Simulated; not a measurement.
# YRbSe2, PBE: a self-consistent calculation at fixed positions

Program: an electronic-structure code (development build), plane waves with its own PAW datasets. The cell is a known structure type with other elements put in, at an estimated volume. It was generated, and needn't be a real material.

## Input

Lengths are in Å, energies in eV and positions fractional. Keys for the starting density, mixing and convergence are left out.

```yaml
crystal:
  lattice:
    - [4.21812, 0.0, 0.0]
    - [-2.10906, 3.653001, 0.0]
    - [0.0, -2.435331, 7.651132]
  atoms:
    - { symbol: "Y", position: [0.5, 0.0, 0.5] }
    - { symbol: Rb, position: [0.0, 0.0, 0.0] }
    - { symbol: Se, position: [0.23444, 0.46888, 0.70332] }
    - { symbol: Se, position: [0.76556, 0.53112, 0.29668] }
kpoints:
  mp_grid: { grid: [5, 5, 3], shift: [0.0, 0.5, 0.5] }
magnetization:
  spin_polarized: false
scf:
  occupations: { method: fermi_dirac }
  lower_state_search: "off"
hamiltonian:
  pseudopotentials: { kind: paw }
  xc: pbe
basis:
  ecutwfc: 420
```

## Result

- Free energy: -18061.1481 eV per cell, -4515.2870 eV per atom (its zero depends on the PAW datasets)
- Energy extrapolated to zero smearing: -18061.1481 eV per cell
- Valence electrons: 52
- k-points at the start of the run: 24
- Spin: not polarised

Electrons near each atom are the smooth valence density's integral over a sphere (radii in Å: Y 1.40, Rb 1.40, Se 1.40). The spheres may overlap, only waves up to 11 Å⁻¹ are summed, and the values aren't ionic charges.

| Atom | Electrons |
|---|---|
| Y 1 | 8.77 |
| Rb 2 | 7.48 |
| Se 3 | 15.12 |
| Se 4 | 15.12 |

Long-wave Fourier components of the smooth valence density, as its integral over the cell times exp(-iG·r), in electrons:

| h k l | d, Å | Re | Im |
|---|---|---|---|
| 0 0 1 | 7.651 | -10.4 | 0.00 |
| 0 0 2 | 3.826 | -8.98 | 0.00 |
| 0 1 -1 | 3.608 | 1.29 | 0.00 |
| 1 0 0 | 3.608 | 1.29 | 0.00 |
| 1 -1 0 | 3.608 | 1.29 | 0.00 |
| 0 1 0 | 3.481 | -12.5 | 0.00 |
| 1 0 -1 | 3.481 | -12.5 | 0.00 |
| 1 -1 1 | 3.481 | -12.5 | 0.00 |
| 0 1 -2 | 3.082 | 30.3 | 0.00 |
| 1 0 1 | 3.082 | 30.3 | 0.00 |
| 1 -1 -1 | 3.082 | 30.3 | 0.00 |
| 0 1 1 | 2.858 | 8.92 | 0.00 |
| 1 0 -2 | 2.858 | 8.92 | 0.00 |
| 1 -1 2 | 2.858 | 8.92 | 0.00 |

This state isn't known to be the ground state.
